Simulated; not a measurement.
# RhBi3, LDA: a self-consistent calculation at fixed positions

Program: an electronic-structure code (development build), plane waves with its own PAW datasets. The system is an isolated atom, molecule or cluster in a periodic box.

## Input

Lengths are in Å, energies in eV and positions fractional. Keys for the starting density, mixing and convergence are left out.

```yaml
crystal:
  lattice:
    - [15.255265, 0.0, 0.0]
    - [0.0, 13.437945, 0.0]
    - [0.0, 0.0, 13.845664]
  atoms:
    - { symbol: Rh, position: [0.498056238, 0.566624517, 0.499246264] }
    - { symbol: Bi, position: [0.558336146, 0.403708537, 0.410072059] }
    - { symbol: Bi, position: [0.355615794, 0.537282316, 0.391820382] }
    - { symbol: Bi, position: [0.644384206, 0.596291463, 0.608179618] }
kpoints:
  mp_grid: { grid: [1, 1, 1], shift: [0.0, 0.0, 0.0] }
magnetization:
  spin_polarized: false
scf:
  occupations: { method: gaussian, width: 0.0405 }
  lower_state_search: "off"
hamiltonian:
  pseudopotentials: { kind: paw }
  xc: lda
basis:
  ecutwfc: 420
```

## Result

- Free energy: -42527.8096 eV per cell, -10631.9524 eV per atom (its zero depends on the PAW datasets)
- Energy extrapolated to zero smearing: -42527.8096 eV per cell
- Valence electrons: 62
- k-points at the start of the run: 1
- Spin: not polarised

Electrons near each atom are the smooth valence density's integral over a sphere (radii in Å: Rh 1.40, Bi 1.40). The spheres may overlap, only waves up to 11 Å⁻¹ are summed, and the values aren't ionic charges.

| Atom | Electrons |
|---|---|
| Rh 1 | 15.98 |
| Bi 2 | 12.70 |
| Bi 3 | 12.74 |
| Bi 4 | 12.71 |

Long-wave Fourier components of the smooth valence density, as its integral over the cell times exp(-iG·r), in electrons:

| h k l | d, Å | Re | Im |
|---|---|---|---|
| 1 0 0 | 15.255 | -48.3 | 4.93 |
| 0 0 1 | 13.846 | -51.3 | -7.75 |
| 0 1 0 | 13.438 | -52.9 | 10.2 |
| 1 0 1 | 10.253 | 29.7 | 3.03 |
| 1 0 -1 | 10.253 | 52.0 | -11.0 |
| 1 1 0 | 10.084 | 40.3 | -8.45 |
| 1 -1 0 | 10.084 | 42.0 | 3.97 |
| 0 1 1 | 9.643 | 36.8 | -1.19 |
| 0 1 -1 | 9.643 | 51.0 | -16.1 |
| 1 1 1 | 8.151 | -19.3 | -5.52 |
| 1 1 -1 | 8.151 | -49.9 | 20.7 |
| 1 -1 1 | 8.151 | -31.0 | -3.36 |
| 1 -1 -1 | 8.151 | -39.7 | -4.14 |
| 2 0 0 | 7.628 | 19.4 | -8.43 |

This state isn't known to be the ground state.
